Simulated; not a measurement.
# B, a composed functional: a self-consistent calculation at fixed positions

Program: an electronic-structure code (development build), plane waves with its own PAW datasets. The system is an isolated atom, molecule or cluster in a periodic box.

## Input

Lengths are in Å, energies in eV and positions fractional. Keys for the starting density, mixing and convergence are left out.

```yaml
crystal:
  lattice:
    - [8.299807, 0.0, 0.0]
    - [0.0, 11.974853, 0.0]
    - [0.0, 0.0, 10.96276]
  atoms:
    - { symbol: B, position: [0.193518, 0.734148, 0.86664] }
kpoints:
  mp_grid: { grid: [1, 1, 1], shift: [0.0, 0.0, 0.0] }
magnetization:
  spin_polarized: false
scf:
  occupations: { method: fermi_dirac }
  lower_state_search: "off"
hamiltonian:
  pseudopotentials: { kind: paw }
  xc: { exchange: b88, correlation: pbe }
basis:
  ecutwfc: 420
```

## Result

- Free energy: -150.2003 eV per cell, -150.2003 eV per atom (its zero depends on the PAW datasets)
- Energy extrapolated to zero smearing: -150.0651 eV per cell
- Valence electrons: 3
- k-points at the start of the run: 1
- Spin: not polarised

Electrons near each atom are the smooth valence density's integral over a sphere (radii in Å: B 1.15). The spheres may overlap, only waves up to 11 Å⁻¹ are summed, and the values aren't ionic charges.

| Atom | Electrons |
|---|---|
| B 1 | 1.88 |

Long-wave Fourier components of the smooth valence density, as its integral over the cell times exp(-iG·r), in electrons:

| h k l | d, Å | Re | Im |
|---|---|---|---|
| 0 1 0 | 11.975 | -0.28 | 2.79 |
| 0 0 1 | 10.963 | 1.85 | 2.06 |
| 1 0 0 | 8.300 | 0.91 | -2.45 |
| 0 1 1 | 8.086 | -2.09 | 1.53 |
| 0 1 -1 | 8.086 | 1.75 | 1.92 |
| 1 1 0 | 6.822 | 2.20 | 1.08 |
| 1 -1 0 | 6.822 | -2.37 | -0.62 |
| 1 0 1 | 6.617 | 2.25 | -0.89 |
| 1 0 -1 | 6.617 | -1.13 | -2.15 |
| 0 2 0 | 5.987 | -2.26 | -0.46 |
| 1 1 1 | 5.792 | 0.62 | 2.19 |
| 1 1 -1 | 5.792 | 2.11 | -0.85 |
| 1 -1 1 | 5.792 | -1.05 | -2.02 |
| 1 -1 -1 | 5.792 | -1.90 | 1.25 |

This state isn't known to be the ground state.
